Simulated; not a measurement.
# Si4, a composed functional: a self-consistent calculation at fixed positions

Program: an electronic-structure code (development build), plane waves with its own PAW datasets. The cell is a crystal's, with a point defect. It was generated, and needn't be a real material.

## Input

Lengths are in Å, energies in eV and positions fractional. Keys for the starting density, mixing and convergence are left out.

```yaml
crystal:
  lattice:
    - [-0.064235, 4.289576, 0.045]
    - [4.377477, -0.064235, -0.041437]
    - [2.204766, 2.060385, -4.911116]
  atoms:
    - { symbol: Si, position: [0.701512, 0.248976, 0.503402] }
    - { symbol: Si, position: [0.23144, 0.784423, 0.499723] }
    - { symbol: Si, position: [0.387581, 0.39649, 0.2465] }
    - { symbol: Si, position: [0.62563, 0.599657, 0.733115] }
kpoints:
  mp_grid: { grid: [5, 5, 4], shift: [0.5, 0.0, 0.0] }
magnetization:
  spin_polarized: false
scf:
  occupations: { method: fermi_dirac }
  lower_state_search: "off"
hamiltonian:
  pseudopotentials: { kind: paw }
  xc: { exchange: { slater: 0.43, b88: 0.57 }, correlation: pbe }
basis:
  ecutwfc: 420
```

## Result

- Free energy: -2476.3390 eV per cell, -619.0848 eV per atom (its zero depends on the PAW datasets)
- Energy extrapolated to zero smearing: -2476.3123 eV per cell
- Valence electrons: 16
- k-points at the start of the run: 51
- Spin: not polarised

Electrons near each atom are the smooth valence density's integral over a sphere (radii in Å: Si 1.40). The spheres may overlap, only waves up to 11 Å⁻¹ are summed, and the values aren't ionic charges.

| Atom | Electrons |
|---|---|
| Si 1 | 3.37 |
| Si 2 | 3.29 |
| Si 3 | 3.38 |
| Si 4 | 3.41 |

Long-wave Fourier components of the smooth valence density, as its integral over the cell times exp(-iG·r), in electrons:

| h k l | d, Å | Re | Im |
|---|---|---|---|
| 0 0 1 | 4.911 | -5.14 | 0.02 |
| 0 1 1 | 4.025 | -2.53 | -0.12 |
| 0 1 0 | 3.969 | -2.62 | -0.09 |
| 1 0 0 | 3.960 | -3.10 | 0.05 |
| 1 0 1 | 3.900 | -2.06 | 0.01 |
| 1 -1 0 | 3.108 | 0.12 | -0.90 |
| 1 1 1 | 3.018 | -0.01 | -0.14 |
| 1 -1 -1 | 2.661 | 1.08 | 0.49 |
| 0 1 2 | 2.646 | 1.33 | 0.17 |
| 1 0 -1 | 2.629 | 1.20 | -0.11 |
| 0 1 -1 | 2.598 | 0.80 | 0.02 |
| 1 -1 1 | 2.593 | 1.15 | 0.40 |
| 1 0 2 | 2.577 | 0.96 | 0.01 |
| 1 1 0 | 2.573 | 1.33 | 0.12 |

This state isn't known to be the ground state.
